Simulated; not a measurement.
# Y2Pt4, r2SCAN: a self-consistent calculation at fixed positions

Program: an electronic-structure code (development build), plane waves with its own PAW datasets. The cell is a crystal's, with a point defect. It was generated, and needn't be a real material.

## Input

Lengths are in Å, energies in eV and positions fractional. Keys for the starting density, mixing and convergence are left out.

```yaml
crystal:
  lattice:
    - [0.081364, 3.961765, 3.975174]
    - [3.875297, 0.012325, 4.044213]
    - [3.743479, 3.898987, 0.144142]
  atoms:
    - { symbol: "Y", position: [0.619383, 0.624621, 0.634509] }
    - { symbol: Pt, position: [0.135327, 0.619123, 0.616341] }
    - { symbol: Pt, position: [0.621083, 0.614547, 0.138441] }
    - { symbol: Pt, position: [0.635042, 0.098657, 0.628753] }
    - { symbol: "Y", position: [0.985636, 0.022914, 0.006746] }
    - { symbol: Pt, position: [0.234628, 0.277449, 0.265814] }
kpoints:
  mp_grid: { grid: [4, 4, 4], shift: [0.0, 0.5, 0.0] }
magnetization:
  spin_polarized: false
scf:
  occupations: { method: methfessel_paxton, width: 0.2601 }
  lower_state_search: "off"
hamiltonian:
  pseudopotentials: { kind: paw }
  xc: r2scan
basis:
  ecutwfc: 500
```

## Result

- Free energy: -57871.6379 eV per cell, -9645.2730 eV per atom (its zero depends on the PAW datasets)
- Energy extrapolated to zero smearing: -57871.6352 eV per cell
- Valence electrons: 94
- k-points at the start of the run: 32
- Spin: not polarised

Electrons near each atom are the smooth valence density's integral over a sphere (radii in Å: Y 1.40, Pt 1.40). The spheres may overlap, only waves up to 11 Å⁻¹ are summed, and the values aren't ionic charges.

| Atom | Electrons |
|---|---|
| Y 1 | 9.20 |
| Pt 2 | 17.13 |
| Pt 3 | 17.17 |
| Pt 4 | 17.09 |
| Y 5 | 8.80 |
| Pt 6 | 16.80 |

Long-wave Fourier components of the smooth valence density, as its integral over the cell times exp(-iG·r), in electrons:

| h k l | d, Å | Re | Im |
|---|---|---|---|
| 1 1 1 | 4.564 | -13.8 | -12.9 |
| 0 1 0 | 4.548 | -10.0 | 1.00 |
| 1 0 0 | 4.436 | -6.97 | 1.35 |
| 0 0 1 | 4.342 | -10.1 | -0.03 |
| 1 1 0 | 3.933 | -6.14 | 7.11 |
| 1 0 1 | 3.923 | -7.00 | 6.89 |
| 0 1 1 | 3.764 | -7.00 | 8.60 |
| 2 1 1 | 2.805 | 20.3 | -0.07 |
| 1 2 1 | 2.798 | 19.7 | -5.72 |
| 0 1 -1 | 2.751 | 9.60 | -4.47 |
| 1 -1 0 | 2.735 | 9.12 | 6.75 |
| 1 1 2 | 2.697 | 19.0 | -0.89 |
| 1 0 -1 | 2.647 | 8.76 | 2.60 |
| 2 2 1 | 2.409 | 10.8 | -16.9 |

This state isn't known to be the ground state.
